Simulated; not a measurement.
# F6BaPb, a composed functional: a self-consistent calculation at fixed positions

Program: an electronic-structure code (development build), plane waves with its own PAW datasets. The cell matches entry 1537422 of the Crystallography Open Database, at 1.047 times its volume per atom.

## Input

Lengths are in Å, energies in eV and positions fractional. Keys for the starting density, mixing and convergence are left out.

```yaml
crystal:
  lattice:
    - [5.05627508, 0.0, 0.0]
    - [-0.60131091, 5.0203938, 0.0]
    - [-0.60131091, -0.67763224, 4.97445074]
  atoms:
    - { symbol: F, position: [0.272, 0.272, 0.861] }
    - { symbol: F, position: [0.861, 0.272, 0.272] }
    - { symbol: F, position: [0.272, 0.861, 0.272] }
    - { symbol: F, position: [0.728, 0.728, 0.139] }
    - { symbol: F, position: [0.728, 0.139, 0.728] }
    - { symbol: F, position: [0.139, 0.728, 0.728] }
    - { symbol: Ba, position: [0.5, 0.5, 0.5] }
    - { symbol: Pb, position: [0.0, 0.0, 0.0] }
kpoints:
  mp_grid: { grid: [4, 4, 4], shift: [0.0, 0.0, 0.0] }
magnetization:
  spin_polarized: false
scf:
  occupations: { method: methfessel_paxton, width: 0.0663 }
  lower_state_search: "off"
hamiltonian:
  pseudopotentials: { kind: paw }
  xc: { exchange: pbe, correlation: pbe }
basis:
  ecutwfc: 420
```

## Result

- Free energy: -22710.0124 eV per cell, -2838.7516 eV per atom (its zero depends on the PAW datasets)
- Energy extrapolated to zero smearing: -22710.0124 eV per cell
- Valence electrons: 66
- k-points at the start of the run: 13
- Spin: not polarised

Electrons near each atom are the smooth valence density's integral over a sphere (radii in Å: F 0.96, Ba 1.40, Pb 1.40). The spheres may overlap, only waves up to 11 Å⁻¹ are summed, and the values aren't ionic charges.

| Atom | Electrons |
|---|---|
| F 1 | 6.70 |
| F 2 | 6.70 |
| F 3 | 6.70 |
| F 4 | 6.70 |
| F 5 | 6.70 |
| F 6 | 6.70 |
| Ba 7 | 7.35 |
| Pb 8 | 12.28 |

Long-wave Fourier components of the smooth valence density, as the integral over the cell of the density times exp(-iG·r), in electrons:

| h k l | d, Å | Re | Im |
|---|---|---|---|
| 0 0 1 | 4.974 | 8.90 | 0.00 |
| 0 1 0 | 4.974 | 8.90 | 0.00 |
| 1 0 0 | 4.974 | 8.90 | 0.00 |
| 0 1 -1 | 3.782 | 5.21 | 0.00 |
| 1 0 -1 | 3.782 | 5.21 | 0.00 |
| 1 -1 0 | 3.782 | 5.21 | 0.00 |
| 0 1 1 | 3.302 | 16.5 | 0.00 |
| 1 0 1 | 3.302 | 16.5 | 0.00 |
| 1 1 0 | 3.302 | 16.5 | 0.00 |
| 1 1 -1 | 3.011 | 13.5 | 0.00 |
| 1 -1 -1 | 3.011 | 13.5 | 0.00 |
| 1 -1 1 | 3.011 | 13.5 | 0.00 |
| 1 1 1 | 2.549 | -20.8 | 0.00 |
| 0 0 2 | 2.487 | -12.1 | 0.00 |

This state isn't known to be the ground state.
